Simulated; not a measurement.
# PtCoF6, PBE +U: a self-consistent calculation at fixed positions

Program: an electronic-structure code (development build), plane waves with its own PAW datasets. The cell is strained, with displaced atoms. It was generated, and needn't be a real material.

## Input

Lengths are in Å, energies in eV and positions fractional. Keys for the starting density, mixing and convergence are left out.

```yaml
crystal:
  lattice:
    - [4.942105, 0.002555, -0.014414]
    - [-2.46884, 4.211927, -0.001918]
    - [-0.014746, -2.8185, 4.542879]
  atoms:
    - { symbol: Pt, position: [0.005027, 0.012378, 0.001507] }
    - { symbol: Co, position: [0.500315, 0.004525, 0.486344] }
    - { symbol: F, position: [0.256244, 0.902496, 0.777542] }
    - { symbol: F, position: [0.848645, 0.108342, 0.775083] }
    - { symbol: F, position: [0.620897, 0.494887, 0.740765] }
    - { symbol: F, position: [0.781134, 0.143062, 0.248887] }
    - { symbol: F, position: [0.109509, 0.890922, 0.239411] }
    - { symbol: F, position: [0.350901, 0.478222, 0.248109] }
kpoints:
  mp_grid: { grid: [5, 5, 4], shift: [0.5, 0.0, 0.5] }
magnetization:
  spin_polarized: true
scf:
  occupations: { method: fermi_dirac, width: 0.0486 }
hamiltonian:
  pseudopotentials: { kind: paw }
  xc: pbe
  hubbard:
    projectors: all-electron-ortho-atomic
    sites: [{ species: Co, l: d, u_eff: 4.25 }]
basis:
  ecutwfc: 420
```

## Result

- Free energy: -22491.8146 eV per cell, -2811.4768 eV per atom (its zero depends on the PAW datasets)
- Energy extrapolated to zero smearing: -22491.8146 eV per cell
- Valence electrons: 77
- k-points at the start of the run: 50
- Spin: collinear
- Total spin moment of the cell: about 3.0 μB

Electrons near each atom are the smooth valence density's integral over a sphere (radii in Å: Pt 1.40, Co 1.39, F 0.96). The spheres may overlap, only waves up to 11 Å⁻¹ are summed, and the values aren't ionic charges. The spin moments are the program's own, from other spheres that don't overlap.

| Atom | Electrons | Spin moment, μB |
|---|---|---|
| Pt 1 | 18.92 | 0.03 |
| Co 2 | 16.78 | 2.52 |
| F 3 | 6.82 | 0.03 |
| F 4 | 6.89 | 0.02 |
| F 5 | 6.77 | 0.04 |
| F 6 | 6.84 | 0.03 |
| F 7 | 6.86 | 0.03 |
| F 8 | 6.87 | 0.02 |

Eigenvalues of the Hubbard occupation matrices (spin up; spin down):

- Co 2 3d: 0.98 0.99 1.00 1.00 1.00; 0.05 0.09 0.10 0.99 0.99

Long-wave Fourier components of the smooth valence density, as the integral over the cell of the density times exp(-iG·r), in electrons:

| h k l | d, Å | Re | Im |
|---|---|---|---|
| 0 0 1 | 4.537 | 1.73 | -1.48 |
| 1 -1 0 | 4.070 | 0.86 | 0.15 |
| 1 0 0 | 4.061 | 0.33 | -0.09 |
| 0 1 -1 | 4.030 | 2.64 | -0.10 |
| 1 0 -1 | 3.626 | 32.2 | 1.13 |
| 1 -1 1 | 3.607 | 30.5 | 0.81 |
| 0 1 0 | 3.575 | 31.2 | -3.52 |
| 1 -1 -1 | 2.663 | 15.3 | 0.89 |
| 0 1 -2 | 2.653 | 15.8 | -3.74 |
| 1 0 1 | 2.651 | 17.0 | -2.90 |
| 2 -1 0 | 2.471 | 6.24 | -0.49 |
| 1 1 -1 | 2.443 | 8.61 | -1.76 |
| 1 -2 1 | 2.441 | 5.26 | 2.18 |
| 1 0 -2 | 2.302 | -3.70 | 0.74 |

This state isn't known to be the ground state.
